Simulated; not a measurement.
# Pb2Pt4O8, PBEsol: a self-consistent calculation at fixed positions

Program: an electronic-structure code (development build), plane waves with its own PAW datasets. The cell matches entry 1004132 of the Crystallography Open Database, at 1.026 times its volume per atom.

## Input

Lengths are in Å, energies in eV and positions fractional. Keys for the starting density, mixing and convergence are left out.

```yaml
crystal:
  lattice:
    - [6.169595, 0.0, 0.0]
    - [-2.860714, 6.068044, 0.0]
    - [-1.804557, -1.624163, 5.044963]
  atoms:
    - { symbol: Pb, position: [0.75, 0.8609, 0.143] }
    - { symbol: Pb, position: [0.25, 0.1391, 0.857] }
    - { symbol: Pt, position: [0.0, 0.5, 0.5] }
    - { symbol: Pt, position: [0.5, 0.0, 0.5] }
    - { symbol: Pt, position: [0.0, 0.5, 0.0] }
    - { symbol: Pt, position: [0.5, 0.5, 0.5] }
    - { symbol: O, position: [0.598, 0.282, 0.35] }
    - { symbol: O, position: [0.402, 0.718, 0.65] }
    - { symbol: O, position: [0.336, 0.5, 0.12] }
    - { symbol: O, position: [0.664, 0.5, 0.88] }
    - { symbol: O, position: [0.163, 0.85, 0.176] }
    - { symbol: O, position: [0.837, 0.15, 0.824] }
    - { symbol: O, position: [0.127, 0.274, 0.481] }
    - { symbol: O, position: [0.873, 0.726, 0.519] }
kpoints:
  mp_grid: { grid: [4, 3, 4], shift: [0.5, 0.5, 0.0] }
magnetization:
  spin_polarized: false
scf:
  occupations: { method: fermi_dirac }
  lower_state_search: "off"
hamiltonian:
  pseudopotentials: { kind: paw }
  xc: pbesol
basis:
  ecutwfc: 420
```

## Result

- Free energy: -77522.0495 eV per cell, -5537.2892 eV per atom (its zero depends on the PAW datasets)
- Energy extrapolated to zero smearing: -77521.9494 eV per cell
- Valence electrons: 148
- k-points at the start of the run: 24
- Spin: not polarised

Electrons near each atom are the smooth valence density's integral over a sphere (radii in Å: Pb 1.40, Pt 1.40, O 0.95). The spheres may overlap, only waves up to 11 Å⁻¹ are summed, and the values aren't ionic charges.

| Atom | Electrons |
|---|---|
| Pb 1 | 11.84 |
| Pb 2 | 11.84 |
| Pt 3 | 17.28 |
| Pt 4 | 17.17 |
| Pt 5 | 17.29 |
| Pt 6 | 17.39 |
| O 7 | 5.64 |
| O 8 | 5.64 |
| O 9 | 5.65 |
| O 10 | 5.65 |
| O 11 | 5.59 |
| O 12 | 5.59 |
| O 13 | 5.61 |
| O 14 | 5.61 |

Long-wave Fourier components of the smooth valence density, as the integral over the cell of the density times exp(-iG·r), in electrons:

| h k l | d, Å | Re | Im |
|---|---|---|---|
| 0 1 0 | 5.776 | -24.6 | 0.00 |
| 1 -1 0 | 5.349 | -9.62 | 0.00 |
| 1 0 0 | 5.068 | -1.06 | 0.00 |
| 0 0 1 | 5.045 | -20.3 | 0.00 |
| 1 0 -1 | 4.689 | 18.7 | 0.00 |
| 0 1 -1 | 4.553 | -4.41 | 0.00 |
| 1 -1 -1 | 3.999 | 6.79 | 0.00 |
| 1 -1 1 | 3.411 | 6.76 | 0.00 |
| 1 1 -1 | 3.364 | -14.0 | 0.00 |
| 0 1 1 | 3.328 | 12.7 | 0.00 |
| 1 -2 0 | 3.316 | 3.19 | 0.00 |
| 1 1 0 | 3.118 | -21.4 | 0.00 |
| 1 0 1 | 3.002 | 21.4 | 0.00 |
| 2 -1 -1 | 2.979 | -25.9 | 0.00 |

This state isn't known to be the ground state.
